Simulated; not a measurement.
# Ga2Cu, HSE06: a self-consistent calculation at fixed positions

Program: an electronic-structure code (development build), plane waves with its own PAW datasets. The cell is strained, with displaced atoms. It was generated, and needn't be a real material.

## Input

Lengths are in Å, energies in eV and positions fractional. Keys for the starting density, mixing and convergence are left out.

```yaml
crystal:
  lattice:
    - [2.875603, -0.00021, 0.000692]
    - [-0.00021, 2.875508, -0.000426]
    - [0.001428, -0.000878, 5.92887]
  atoms:
    - { symbol: Ga, position: [0.506, 0.520412, 0.306443] }
    - { symbol: Ga, position: [0.500661, 0.501852, 0.700605] }
    - { symbol: Cu, position: [0.004076, 0.994347, 0.997518], spin: 1.0 }
kpoints:
  mp_grid: { grid: [4, 4, 2], shift: [0, 0, 0] }
magnetization:
  spin_polarized: true
scf:
  occupations: { method: fermi_dirac }
hamiltonian:
  pseudopotentials: { kind: paw }
  xc: hse06
basis:
  ecutwfc: 420
```

## Result

The hybrid ran on the mesh above. Its free energy and density were then corrected to a 6×6×3 mesh, by adding the change that a PBE run showed between the two meshes.

- Free energy: -14191.2304 eV per cell, -4730.4101 eV per atom (its zero depends on the PAW datasets)
- Valence electrons: 45
- k-points at the start of the run: 20
- Spin: collinear, with every site's spin moment under 0.01 μB

Electrons near each atom are the smooth valence density's integral over a sphere (radii in Å: Ga 1.40, Cu 1.40). The spheres may overlap, only waves up to 11 Å⁻¹ are summed, and the values aren't ionic charges.

| Atom | Electrons |
|---|---|
| Ga 1 | 11.99 |
| Ga 2 | 12.02 |
| Cu 3 | 18.48 |

Long-wave Fourier components of the smooth valence density, as its integral over the cell times exp(-iG·r), in electrons:

| h k l | d, Å | Re | Im |
|---|---|---|---|
| 0 0 1 | 5.929 | 10.0 | 0.44 |
| 0 0 2 | 2.964 | 0.41 | 1.08 |
| 1 0 0 | 2.876 | -3.39 | 0.00 |
| 0 1 0 | 2.876 | -3.33 | 1.75 |
| 1 0 1 | 2.588 | 19.3 | -0.38 |
| 0 1 -1 | 2.588 | 18.1 | 0.06 |
| 0 1 1 | 2.587 | 19.9 | 0.12 |
| 1 0 -1 | 2.587 | 18.7 | -0.55 |
| 1 0 2 | 2.064 | 22.6 | -0.65 |
| 0 1 -2 | 2.064 | 23.3 | -0.25 |
| 0 1 2 | 2.064 | 22.2 | -0.43 |
| 1 0 -2 | 2.064 | 22.9 | -0.40 |
| 1 -1 0 | 2.034 | 25.6 | -0.02 |
| 1 1 0 | 2.033 | 25.5 | -1.16 |

This state isn't known to be the ground state.
